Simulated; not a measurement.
# Rb2MoCl6Na, PBE: a self-consistent calculation at fixed positions

Program: an electronic-structure code (development build), plane waves with its own PAW datasets. The cell is a known structure type with other elements put in, at an estimated volume. It was generated, and needn't be a real material.

## Input

Lengths are in Å, energies in eV and positions fractional. Keys for the starting density, mixing and convergence are left out.

```yaml
crystal:
  lattice:
    - [0.0, 5.200107, 5.200107]
    - [5.200107, 0.0, 5.200107]
    - [5.200107, 5.200107, 0.0]
  atoms:
    - { symbol: Rb, position: [0.75, 0.75, 0.75] }
    - { symbol: Rb, position: [0.25, 0.25, 0.25] }
    - { symbol: Mo, position: [0.5, 0.5, 0.5] }
    - { symbol: Cl, position: [0.26496, 0.73504, 0.73504] }
    - { symbol: Cl, position: [0.73504, 0.26496, 0.73504] }
    - { symbol: Cl, position: [0.73504, 0.26496, 0.26496] }
    - { symbol: Cl, position: [0.26496, 0.73504, 0.26496] }
    - { symbol: Cl, position: [0.73504, 0.73504, 0.26496] }
    - { symbol: Cl, position: [0.26496, 0.26496, 0.73504] }
    - { symbol: Na, position: [0.0, 0.0, 0.0] }
kpoints:
  mp_grid: { grid: [3, 3, 3], shift: [0.0, 0.0, 0.0] }
magnetization:
  spin_polarized: false
scf:
  occupations: { method: fermi_dirac }
  lower_state_search: "off"
hamiltonian:
  pseudopotentials: { kind: paw }
  xc: pbe
basis:
  ecutwfc: 420
```

## Result

- Free energy: -19468.4660 eV per cell, -1946.8466 eV per atom (its zero depends on the PAW datasets)
- Energy extrapolated to zero smearing: -19468.2853 eV per cell
- Valence electrons: 83
- k-points at the start of the run: 4
- Spin: not polarised

Electrons near each atom are the smooth valence density's integral over a sphere (radii in Å: Rb 1.40, Mo 1.40, Cl 1.28, Na 1.40). The spheres may overlap, only waves up to 11 Å⁻¹ are summed, and the values aren't ionic charges.

| Atom | Electrons |
|---|---|
| Rb 1 | 7.43 |
| Rb 2 | 7.43 |
| Mo 3 | 12.52 |
| Cl 4 | 6.25 |
| Cl 5 | 6.25 |
| Cl 6 | 6.25 |
| Cl 7 | 6.25 |
| Cl 8 | 6.25 |
| Cl 9 | 6.25 |
| Na 10 | 8.27 |

Long-wave Fourier components of the smooth valence density, as its integral over the cell times exp(-iG·r), in electrons:

| h k l | d, Å | Re | Im |
|---|---|---|---|
| 0 0 1 | 6.005 | -7.04 | 0.00 |
| 0 1 0 | 6.005 | -7.04 | 0.00 |
| 1 0 0 | 6.005 | -7.04 | 0.00 |
| 1 1 1 | 6.005 | -7.04 | 0.00 |
| 0 1 1 | 5.200 | 17.2 | 0.00 |
| 1 0 1 | 5.200 | 17.2 | 0.00 |
| 1 1 0 | 5.200 | 17.2 | 0.00 |
| 0 1 -1 | 3.677 | 17.9 | 0.00 |
| 1 0 -1 | 3.677 | 17.9 | 0.00 |
| 1 1 2 | 3.677 | 17.9 | 0.00 |
| 1 2 1 | 3.677 | 17.9 | 0.00 |
| 1 -1 0 | 3.677 | 17.9 | 0.00 |
| 2 1 1 | 3.677 | 17.9 | 0.00 |
| 0 1 2 | 3.136 | -0.55 | 0.00 |

This state isn't known to be the ground state.
